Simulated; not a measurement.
# Os2B4, PBE: a self-consistent calculation at fixed positions

Program: an electronic-structure code (development build), plane waves with its own PAW datasets. The cell matches entry 1510803 of the Crystallography Open Database, at 0.972 times its volume per atom.

## Input

Lengths are in Å, energies in eV and positions fractional. Keys for the starting density, mixing and convergence are left out.

```yaml
crystal:
  lattice:
    - [4.639572, 0.0, 0.0]
    - [0.0, 2.844759, 0.0]
    - [0.0, 0.0, 4.05715]
  atoms:
    - { symbol: Os, position: [0.25, 0.25, 0.1535] }
    - { symbol: Os, position: [0.75, 0.75, 0.8465] }
    - { symbol: B, position: [0.058, 0.25, 0.632] }
    - { symbol: B, position: [0.442, 0.25, 0.632] }
    - { symbol: B, position: [0.558, 0.75, 0.368] }
    - { symbol: B, position: [0.942, 0.75, 0.368] }
kpoints:
  mp_grid: { grid: [4, 6, 5], shift: [0.0, 0.5, 0.5] }
magnetization:
  spin_polarized: false
scf:
  occupations: { method: fermi_dirac }
  lower_state_search: "off"
hamiltonian:
  pseudopotentials: { kind: paw }
  xc: pbe
basis:
  ecutwfc: 420
```

## Result

- Free energy: -23393.9227 eV per cell, -3898.9871 eV per atom (its zero depends on the PAW datasets)
- Energy extrapolated to zero smearing: -23393.8934 eV per cell
- Valence electrons: 44
- k-points at the start of the run: 27
- Spin: not polarised

Electrons near each atom are the smooth valence density's integral over a sphere (radii in Å: Os 1.40, B 1.15). The spheres may overlap, only waves up to 11 Å⁻¹ are summed, and the values aren't ionic charges.

| Atom | Electrons |
|---|---|
| Os 1 | 15.48 |
| Os 2 | 15.48 |
| B 3 | 3.51 |
| B 4 | 3.51 |
| B 5 | 3.51 |
| B 6 | 3.51 |

Long-wave Fourier components of the smooth valence density, as its integral over the cell times exp(-iG·r), in electrons:

| h k l | d, Å | Re | Im |
|---|---|---|---|
| 0 0 1 | 4.057 | 7.81 | 0.00 |
| 1 0 1 | 3.054 | -13.7 | 0.00 |
| 1 0 -1 | 3.054 | 13.7 | 0.00 |
| 1 1 0 | 2.425 | -15.3 | 0.00 |
| 1 -1 0 | 2.425 | 15.3 | 0.00 |
| 0 1 1 | 2.329 | -8.41 | 0.00 |
| 0 1 -1 | 2.329 | 8.41 | 0.00 |
| 2 0 0 | 2.320 | -10.6 | 0.00 |
| 1 1 1 | 2.082 | -5.55 | 0.00 |
| 1 1 -1 | 2.082 | -5.55 | 0.00 |
| 1 -1 1 | 2.082 | 5.55 | 0.00 |
| 1 -1 -1 | 2.082 | 5.55 | 0.00 |
| 0 0 2 | 2.029 | -4.10 | 0.00 |
| 2 0 1 | 2.014 | -6.90 | 0.00 |

This state isn't known to be the ground state.
